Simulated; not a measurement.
# SnPd, LDA: a self-consistent calculation at fixed positions

Program: an electronic-structure code (development build), plane waves with its own PAW datasets. The cell is a slab in vacuum. It was generated, and needn't be a real material.

## Input

Lengths are in Å, energies in eV and positions fractional. Keys for the starting density, mixing and convergence are left out.

```yaml
crystal:
  lattice:
    - [3.137467, 0.0, 0.0]
    - [0.050257, -3.26925, 0.0]
    - [0.0, 0.0, 18.46316233]
  atoms:
    - { symbol: Sn, position: [0.521169, 0.482641, 0.46037617] }
    - { symbol: Pd, position: [0.009243, 0.031454, 0.53962383], spin: 1.0 }
kpoints:
  mp_grid: { grid: [6, 6, 1], shift: [0.0, 0.5, 0.0] }
magnetization:
  spin_polarized: true
scf:
  occupations: { method: gaussian, width: 0.2828 }
hamiltonian:
  pseudopotentials: { kind: paw }
  xc: lda
efield:
  axis: 3
  dipole_correction: true
basis:
  ecutwfc: 420
```

## Result

- Free energy: -12723.3234 eV per cell, -6361.6617 eV per atom (its zero depends on the PAW datasets)
- Energy extrapolated to zero smearing: -12723.2989 eV per cell
- Valence electrons: 32
- k-points at the start of the run: 18
- Spin: collinear, with every site's spin moment under 0.01 μB

Electrons near each atom are the smooth valence density's integral over a sphere (radii in Å: Sn 1.40, Pd 1.40). The spheres may overlap, only waves up to 11 Å⁻¹ are summed, and the values aren't ionic charges.

| Atom | Electrons |
|---|---|
| Sn 1 | 12.32 |
| Pd 2 | 17.28 |

Long-wave Fourier components of the smooth valence density, as its integral over the cell times exp(-iG·r), in electrons:

| h k l | d, Å | Re | Im |
|---|---|---|---|
| 0 0 1 | 18.463 | -30.5 | 0.99 |
| 0 0 2 | 9.232 | 26.5 | -1.94 |
| 0 0 3 | 6.154 | -20.6 | 2.78 |
| 0 0 4 | 4.616 | 14.0 | -3.38 |
| 0 0 5 | 3.693 | -7.43 | 3.66 |
| 0 1 0 | 3.269 | 3.48 | -3.40 |
| 0 1 1 | 3.219 | -2.99 | 8.31 |
| 0 1 -1 | 3.219 | -3.73 | -1.78 |
| 1 0 0 | 3.137 | 3.66 | 0.42 |
| 1 0 1 | 3.093 | -3.10 | 4.53 |
| 1 0 -1 | 3.093 | -3.97 | -5.34 |
| 0 1 2 | 3.082 | 2.32 | -12.3 |
| 0 1 -2 | 3.082 | 3.70 | 6.59 |
| 0 0 6 | 3.077 | 1.69 | -3.58 |

This state isn't known to be the ground state.
